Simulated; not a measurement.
# K4Zr2, PBE: a self-consistent calculation at fixed positions

Program: an electronic-structure code (development build), plane waves with its own PAW datasets. The cell is a slab in vacuum. It was generated, and needn't be a real material.

## Input

Lengths are in Å, energies in eV and positions fractional. Keys for the starting density, mixing and convergence are left out.

```yaml
crystal:
  lattice:
    - [6.886291, 0.0, 0.0]
    - [0.062965, -6.603094, 0.0]
    - [0.0, 0.0, 13.741463]
  atoms:
    - { symbol: K, position: [0.752712, 0.087596, 0.211359] }
    - { symbol: K, position: [0.261037, 0.594748, 0.074263] }
    - { symbol: Zr, position: [0.756204, 0.614017, 0.086727] }
    - { symbol: Zr, position: [0.263441, 0.072189, 0.185594] }
    - { symbol: K, position: [0.005577, 0.647079, 0.348012] }
    - { symbol: K, position: [0.519364, 0.605298, 0.330996] }
kpoints:
  mp_grid: { grid: [3, 3, 1], shift: [0.5, 0.0, 0.0] }
magnetization:
  spin_polarized: false
scf:
  occupations: { method: fermi_dirac }
  lower_state_search: "off"
hamiltonian:
  pseudopotentials: { kind: paw }
  xc: pbe
basis:
  ecutwfc: 420
```

## Result

- Free energy: -14508.4191 eV per cell, -2418.0698 eV per atom (its zero depends on the PAW datasets)
- Energy extrapolated to zero smearing: -14508.1192 eV per cell
- Valence electrons: 60
- k-points at the start of the run: 5
- Spin: not polarised

Electrons near each atom are the smooth valence density's integral over a sphere (radii in Å: K 1.40, Zr 1.40). The spheres may overlap, only waves up to 11 Å⁻¹ are summed, and the values aren't ionic charges.

| Atom | Electrons |
|---|---|
| K 1 | 7.88 |
| K 2 | 7.87 |
| Zr 3 | 9.79 |
| Zr 4 | 9.77 |
| K 5 | 7.83 |
| K 6 | 7.84 |

Long-wave Fourier components of the smooth valence density, as its integral over the cell times exp(-iG·r), in electrons:

| h k l | d, Å | Re | Im |
|---|---|---|---|
| 0 0 1 | 13.742 | 15.1 | -43.6 |
| 1 0 0 | 6.886 | -0.85 | 0.70 |
| 0 0 2 | 6.871 | -11.6 | -12.6 |
| 0 1 0 | 6.603 | -8.78 | 13.2 |
| 1 0 1 | 6.156 | -0.55 | 0.51 |
| 1 0 -1 | 6.156 | -1.69 | -1.62 |
| 0 1 1 | 5.952 | 5.01 | 2.19 |
| 0 1 -1 | 5.952 | -7.76 | -0.22 |
| 1 0 2 | 4.864 | 0.32 | 0.74 |
| 1 0 -2 | 4.864 | 2.78 | -1.74 |
| 1 1 0 | 4.789 | -1.61 | -1.94 |
| 0 1 2 | 4.761 | -17.2 | 0.19 |
| 0 1 -2 | 4.761 | -7.67 | 12.7 |
| 1 -1 0 | 4.743 | 3.16 | -4.85 |

This state isn't known to be the ground state.
